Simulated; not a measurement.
# DyRh5, PBEsol with spin-orbit coupling: a self-consistent calculation at fixed positions

Program: an electronic-structure code (development build), plane waves with its own PAW datasets. The cell is a known structure type with other elements put in, at an estimated volume. It was generated, and needn't be a real material.

## Input

Lengths are in Å, energies in eV and positions fractional. Keys for the starting density, mixing and convergence are left out.

```yaml
crystal:
  lattice:
    - [5.2286088, 0.0, 0.0]
    - [-2.6143049, 4.52811147, 0.0]
    - [0.0, 0.0, 4.09064609]
  atoms:
    - { symbol: Dy, position: [0.0, 0.0, 0.0], spin: 5, spin_axis: [-0.25838, -0.52532, -0.81073] }
    - { symbol: Rh, position: [0.5, 0.0, 0.5], spin: 1, spin_axis: [-0.25838, -0.52532, -0.81073] }
    - { symbol: Rh, position: [0.5, 0.5, 0.5], spin: 1, spin_axis: [-0.25838, -0.52532, -0.81073] }
    - { symbol: Rh, position: [0.0, 0.5, 0.5], spin: 1, spin_axis: [-0.25838, -0.52532, -0.81073] }
    - { symbol: Rh, position: [0.3333, 0.6667, 0.0], spin: 1, spin_axis: [-0.25838, -0.52532, -0.81073] }
    - { symbol: Rh, position: [0.6666, 0.3333, 0.0], spin: 1, spin_axis: [-0.25838, -0.52532, -0.81073] }
kpoints:
  mp_grid: { grid: [4, 4, 5], shift: [0.0, 0.0, 0.0] }
magnetization:
  noncollinear: true
  spin_orbit: true
scf:
  occupations: { method: fermi_dirac }
hamiltonian:
  pseudopotentials: { kind: paw_fr }
  xc: pbesol
basis:
  ecutwfc: 420
```

## Result

- Free energy: -42212.1284 eV per cell, -7035.3547 eV per atom (its zero depends on the PAW datasets)
- Energy extrapolated to zero smearing: -42211.9368 eV per cell
- Valence electrons: 105
- k-points at the start of the run: 80
- Spin: spinor wavefunctions
- Total spin moment of the cell: about (-0.1, -4.9, 0.0) μB

Electrons near each atom are the smooth valence density's integral over a sphere (radii in Å: Dy 1.40, Rh 1.40). The spheres may overlap, only waves up to 11 Å⁻¹ are summed, and the values aren't ionic charges. The spin moments are the program's own, under a smooth weight round each atom that overlaps its neighbours', so an atom can show some of a neighbour's spin and they needn't add up to the total.

| Atom | Electrons | Spin moment (x, y, z), μB |
|---|---|---|
| Dy 1 | 17.76 | -0.07, -4.55, -0.02 |
| Rh 2 | 16.56 | 0.00, -0.02, 0.00 |
| Rh 3 | 16.56 | 0.00, -0.02, 0.00 |
| Rh 4 | 16.56 | 0.00, -0.02, 0.00 |
| Rh 5 | 16.56 | 0.00, -0.07, 0.00 |
| Rh 6 | 16.56 | 0.00, -0.07, 0.00 |

Long-wave Fourier components of the smooth valence density, as its integral over the cell times exp(-iG·r), in electrons:

| h k l | d, Å | Re | Im |
|---|---|---|---|
| 0 1 0 | 4.528 | -11.6 | 0.00 |
| 1 -1 0 | 4.528 | -11.6 | 0.00 |
| 1 0 0 | 4.528 | -11.6 | 0.00 |
| 0 0 1 | 4.091 | 2.08 | 0.00 |
| 0 1 1 | 3.035 | 12.6 | 0.00 |
| 0 1 -1 | 3.035 | 12.6 | 0.00 |
| 1 -1 1 | 3.035 | 12.6 | 0.00 |
| 1 -1 -1 | 3.035 | 12.6 | 0.00 |
| 1 0 1 | 3.035 | 12.6 | 0.00 |
| 1 0 -1 | 3.035 | 12.6 | 0.00 |
| 1 -2 0 | 2.614 | 20.4 | 0.01 |
| 1 1 0 | 2.614 | 20.4 | 0.01 |
| 2 -1 0 | 2.614 | 20.4 | 0.01 |
| 0 2 0 | 2.264 | 25.6 | 0.00 |

This state isn't known to be the ground state. An open f shell has many self-consistent states, and a run often ends in a higher one.
